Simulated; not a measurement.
# ClSi, a composed functional: a self-consistent calculation at fixed positions

Program: an electronic-structure code (development build), plane waves with its own PAW datasets. The cell is a known structure type with other elements put in, at an estimated volume. It was generated, and needn't be a real material.

## Input

Lengths are in Å, energies in eV and positions fractional. Keys for the starting density, mixing and convergence are left out.

```yaml
crystal:
  lattice:
    - [0.0, 2.745978, 2.745978]
    - [2.745978, 0.0, 2.745978]
    - [2.745978, 2.745978, 0.0]
  atoms:
    - { symbol: Cl, position: [0.0, 0.0, 0.0] }
    - { symbol: Si, position: [0.5, 0.5, 0.5] }
kpoints:
  mp_grid: { grid: [6, 6, 6], shift: [0.0, 0.0, 0.0] }
magnetization:
  spin_polarized: false
scf:
  occupations: { method: gaussian, width: 0.0348 }
  lower_state_search: "off"
hamiltonian:
  pseudopotentials: { kind: paw }
  xc:
    exchange: { pbe: { weight: 1.0, kappa: 1.256, mu: 0.2768 } }
    correlation: lda
basis:
  ecutwfc: 420
```

## Result

- Free energy: -1774.1847 eV per cell, -887.0923 eV per atom (its zero depends on the PAW datasets)
- Energy extrapolated to zero smearing: -1774.1841 eV per cell
- Valence electrons: 11
- k-points at the start of the run: 16
- Spin: not polarised

Electrons near each atom are the smooth valence density's integral over a sphere (radii in Å: Cl 1.28, Si 1.40). The spheres may overlap, only waves up to 11 Å⁻¹ are summed, and the values aren't ionic charges.

| Atom | Electrons |
|---|---|
| Cl 1 | 6.25 |
| Si 2 | 2.80 |

Long-wave Fourier components of the smooth valence density, as its integral over the cell times exp(-iG·r), in electrons:

| h k l | d, Å | Re | Im |
|---|---|---|---|
| 0 0 1 | 3.171 | 2.60 | 0.00 |
| 0 1 0 | 3.171 | 2.60 | 0.00 |
| 1 0 0 | 3.171 | 2.60 | 0.00 |
| 1 1 1 | 3.171 | 2.60 | 0.00 |
| 0 1 1 | 2.746 | 3.86 | 0.00 |
| 1 0 1 | 2.746 | 3.86 | 0.00 |
| 1 1 0 | 2.746 | 3.86 | 0.00 |
| 0 1 -1 | 1.942 | 1.31 | 0.00 |
| 1 0 -1 | 1.942 | 1.31 | 0.00 |
| 1 1 2 | 1.942 | 1.31 | 0.00 |
| 1 2 1 | 1.942 | 1.31 | 0.00 |
| 1 -1 0 | 1.942 | 1.31 | 0.00 |
| 2 1 1 | 1.942 | 1.31 | 0.00 |
| 0 1 2 | 1.656 | 0.68 | 0.00 |

This state isn't known to be the ground state.
